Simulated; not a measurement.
# Li2CuO2, HSE06: a self-consistent calculation at fixed positions

Program: an electronic-structure code (development build), plane waves with its own PAW datasets. The cell matches entry 1006073 of the Crystallography Open Database, at 0.995 times its volume per atom.

## Input

Lengths are in Å, energies in eV and positions fractional. Keys for the starting density, mixing and convergence are left out.

```yaml
crystal:
  lattice:
    - [-1.8274085, 1.42875963, 4.68769269]
    - [1.8274085, -1.42875963, 4.68769269]
    - [1.8274085, 1.42875963, -4.68769269]
  atoms:
    - { symbol: Li, position: [0.2869, 0.7869, 0.5] }
    - { symbol: Li, position: [0.7131, 0.2131, 0.5] }
    - { symbol: Cu, position: [0.0, 0.5, 0.5], spin: 1.0 }
    - { symbol: O, position: [0.3578, 0.3578, 0.0] }
    - { symbol: O, position: [0.6422, 0.6422, 0.0] }
kpoints:
  mp_grid: { grid: [7, 5, 8], shift: [0, 0, 0] }
magnetization:
  spin_polarized: true
scf:
  occupations: { method: fermi_dirac }
hamiltonian:
  pseudopotentials: { kind: paw }
  xc: hse06
basis:
  ecutwfc: 420
```

## Result

- Free energy: -8170.4770 eV per cell, -1634.0954 eV per atom (its zero depends on the PAW datasets)
- Energy extrapolated to zero smearing: -8170.4770 eV per cell
- Valence electrons: 37
- k-points at the start of the run: 141
- Spin: collinear
- Total spin moment of the cell: about 1.0 μB

Electrons near each atom are the smooth valence density's integral over a sphere (radii in Å: Li 1.40, Cu 1.40, O 0.95). The spheres may overlap, only waves up to 11 Å⁻¹ are summed, and the values aren't ionic charges. The spin moments are the program's own, from other spheres that don't overlap.

| Atom | Electrons | Spin moment, μB |
|---|---|---|
| Li 1 | 3.87 | 0.00 |
| Li 2 | 3.87 | 0.00 |
| Cu 3 | 19.02 | 0.71 |
| O 4 | 5.75 | 0.15 |
| O 5 | 5.75 | 0.15 |

Long-wave Fourier components of the smooth valence density, as its integral over the cell times exp(-iG·r), in electrons:

| h k l | d, Å | Re | Im |
|---|---|---|---|
| 1 1 -1 | 4.688 | 10.1 | 0.00 |
| 0 1 0 | 3.405 | -20.5 | 0.00 |
| 1 0 -1 | 3.405 | -20.5 | 0.00 |
| 0 1 -1 | 2.733 | 7.62 | 0.00 |
| 1 0 0 | 2.733 | 7.62 | 0.00 |
| 1 2 -1 | 2.375 | -8.17 | 0.00 |
| 2 1 -2 | 2.375 | -8.17 | 0.00 |
| 2 2 -2 | 2.344 | 8.04 | 0.00 |
| 0 0 1 | 2.251 | -8.59 | 0.00 |
| 1 -1 0 | 2.251 | -8.59 | 0.00 |
| 1 2 -2 | 2.109 | 19.8 | 0.00 |
| 2 1 -1 | 2.109 | 19.8 | 0.00 |
| 0 2 -1 | 2.029 | -10.2 | 0.00 |
| 1 1 0 | 2.029 | -10.2 | 0.00 |

This state isn't known to be the ground state.
